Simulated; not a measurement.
# RhSiCu2S4, a composed functional: a self-consistent calculation at fixed positions

Program: an electronic-structure code (development build), plane waves with its own PAW datasets. The cell is a known structure type with other elements put in, at an estimated volume. It was generated, and needn't be a real material.

## Input

Lengths are in Å, energies in eV and positions fractional. Keys for the starting density, mixing and convergence are left out.

```yaml
crystal:
  lattice:
    - [0.0, 5.246066, 0.0]
    - [5.246066, 0.0, 0.0]
    - [2.623033, 2.623033, -5.140036]
  atoms:
    - { symbol: Rh, position: [0.0, 0.0, 0.0] }
    - { symbol: Si, position: [0.5, 0.5, 0.0] }
    - { symbol: Cu, position: [0.75, 0.25, 0.5] }
    - { symbol: Cu, position: [0.25, 0.75, 0.5] }
    - { symbol: S, position: [0.3931, 0.3931, 0.7534] }
    - { symbol: S, position: [0.6069, 0.1465, 0.2466] }
    - { symbol: S, position: [0.8535, 0.8535, 0.7534] }
    - { symbol: S, position: [0.1465, 0.6069, 0.2466] }
kpoints:
  mp_grid: { grid: [4, 4, 4], shift: [0.0, 0.0, 0.5] }
magnetization:
  spin_polarized: false
scf:
  occupations: { method: fermi_dirac }
  lower_state_search: "off"
hamiltonian:
  pseudopotentials: { kind: paw }
  xc: { exchange: r2scan, correlation: pbe }
basis:
  ecutwfc: 500
```

## Result

- Free energy: -23942.0646 eV per cell, -2992.7581 eV per atom (its zero depends on the PAW datasets)
- Energy extrapolated to zero smearing: -23941.9911 eV per cell
- Valence electrons: 83
- k-points at the start of the run: 11
- Spin: not polarised

Electrons near each atom are the smooth valence density's integral over a sphere (radii in Å: Rh 1.40, Si 1.40, Cu 1.40, S 1.32). The spheres may overlap, only waves up to 11 Å⁻¹ are summed, and the values aren't ionic charges.

| Atom | Electrons |
|---|---|
| Rh 1 | 16.31 |
| Si 2 | 4.15 |
| Cu 3 | 18.84 |
| Cu 4 | 18.84 |
| S 5 | 5.65 |
| S 6 | 5.65 |
| S 7 | 5.65 |
| S 8 | 5.65 |

Long-wave Fourier components of the smooth valence density, as its integral over the cell times exp(-iG·r), in electrons:

| h k l | d, Å | Re | Im |
|---|---|---|---|
| 0 0 1 | 5.140 | -17.1 | 0.00 |
| 0 1 0 | 4.673 | 10.1 | 0.00 |
| 0 1 1 | 4.673 | 10.1 | 0.00 |
| 1 0 0 | 4.673 | 10.1 | 0.00 |
| 1 0 1 | 4.673 | 10.1 | 0.00 |
| 1 1 1 | 3.709 | -17.4 | 0.00 |
| 1 -1 0 | 3.709 | -17.4 | 0.00 |
| 1 1 0 | 3.008 | 40.9 | 10.3 |
| 1 1 2 | 3.008 | 40.9 | -10.3 |
| 1 -1 1 | 3.008 | 40.9 | 10.3 |
| 1 -1 -1 | 3.008 | 40.9 | -10.3 |
| 0 1 2 | 2.869 | 10.3 | 0.00 |
| 0 1 -1 | 2.869 | 10.3 | 0.00 |
| 1 0 2 | 2.869 | 10.3 | 0.00 |

This state isn't known to be the ground state.
